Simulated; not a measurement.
# SnLi8O6, a composed functional: a self-consistent calculation at fixed positions

Program: an electronic-structure code (development build), plane waves with its own PAW datasets. The cell is a slab in vacuum. It was generated, and needn't be a real material.

## Input

Lengths are in Å, energies in eV and positions fractional. Keys for the starting density, mixing and convergence are left out.

```yaml
crystal:
  lattice:
    - [5.390513, 0.0, 0.0]
    - [2.478665, 4.721414, 0.0]
    - [0.0, 0.0, 20.88736848]
  atoms:
    - { symbol: Sn, position: [0.748806, 0.65437, 0.59305549] }
    - { symbol: Li, position: [0.380338, 0.017537, 0.42949479] }
    - { symbol: Li, position: [0.729075, 0.367691, 0.43385261] }
    - { symbol: Li, position: [0.052915, 0.701477, 0.43114721] }
    - { symbol: Li, position: [0.396193, 0.669923, 0.5130098] }
    - { symbol: Li, position: [0.050586, 0.357558, 0.51064989] }
    - { symbol: Li, position: [0.722969, 0.999735, 0.50877586] }
    - { symbol: Li, position: [0.089009, 0.995852, 0.58767359] }
    - { symbol: Li, position: [0.414724, 0.309457, 0.58934597] }
    - { symbol: O, position: [0.364759, 0.723916, 0.41037943] }
    - { symbol: O, position: [0.019164, 0.363359, 0.40694451] }
    - { symbol: O, position: [0.756997, 0.037022, 0.41709165] }
    - { symbol: O, position: [0.425028, 0.987582, 0.52902403] }
    - { symbol: O, position: [0.73401, 0.358885, 0.52207506] }
    - { symbol: O, position: [0.049413, 0.67147, 0.52717134] }
kpoints:
  mp_grid: { grid: [4, 4, 1], shift: [0.0, 0.0, 0.0] }
magnetization:
  spin_polarized: false
scf:
  occupations: { method: fermi_dirac }
  lower_state_search: "off"
hamiltonian:
  pseudopotentials: { kind: paw }
  xc:
    exchange: { pbe: { weight: 1.0, kappa: 1.278, mu: 0.2424 } }
    correlation: lda
efield:
  axis: 3
  dipole_correction: true
basis:
  ecutwfc: 420
```

## Result

- Free energy: -11249.3262 eV per cell, -749.9551 eV per atom (its zero depends on the PAW datasets)
- Energy extrapolated to zero smearing: -11249.1054 eV per cell
- Valence electrons: 74
- k-points at the start of the run: 10
- Spin: not polarised

Electrons near each atom are the smooth valence density's integral over a sphere (radii in Å: Sn 1.40, Li 1.40, O 0.95). The spheres may overlap, only waves up to 11 Å⁻¹ are summed, and the values aren't ionic charges.

| Atom | Electrons |
|---|---|
| Sn 1 | 12.35 |
| Li 2 | 4.09 |
| Li 3 | 5.10 |
| Li 4 | 4.29 |
| Li 5 | 4.46 |
| Li 6 | 4.83 |
| Li 7 | 4.82 |
| Li 8 | 2.69 |
| Li 9 | 2.71 |
| O 10 | 5.51 |
| O 11 | 5.47 |
| O 12 | 5.51 |
| O 13 | 5.74 |
| O 14 | 5.75 |
| O 15 | 5.76 |

Long-wave Fourier components of the smooth valence density, as the integral over the cell of the density times exp(-iG·r), in electrons:

| h k l | d, Å | Re | Im |
|---|---|---|---|
| 0 0 1 | 20.887 | -66.2 | 0.88 |
| 0 0 2 | 10.444 | 46.0 | -1.51 |
| 0 0 3 | 6.963 | -20.6 | 2.23 |
| 0 0 4 | 5.222 | -1.63 | -3.79 |
| 1 0 0 | 4.773 | 1.89 | 10.7 |
| 0 1 0 | 4.721 | -4.66 | 8.42 |
| 1 0 1 | 4.653 | -6.20 | -10.6 |
| 1 0 -1 | 4.653 | 3.14 | -7.76 |
| 0 1 1 | 4.605 | -0.33 | -9.97 |
| 0 1 -1 | 4.605 | 7.91 | -4.19 |
| 1 1 0 | 4.588 | -6.34 | -7.18 |
| 1 1 1 | 4.481 | 6.97 | 0.43 |
| 1 1 -1 | 4.481 | 3.42 | 11.3 |
| 1 0 2 | 4.341 | 7.90 | 7.57 |

This state isn't known to be the ground state.
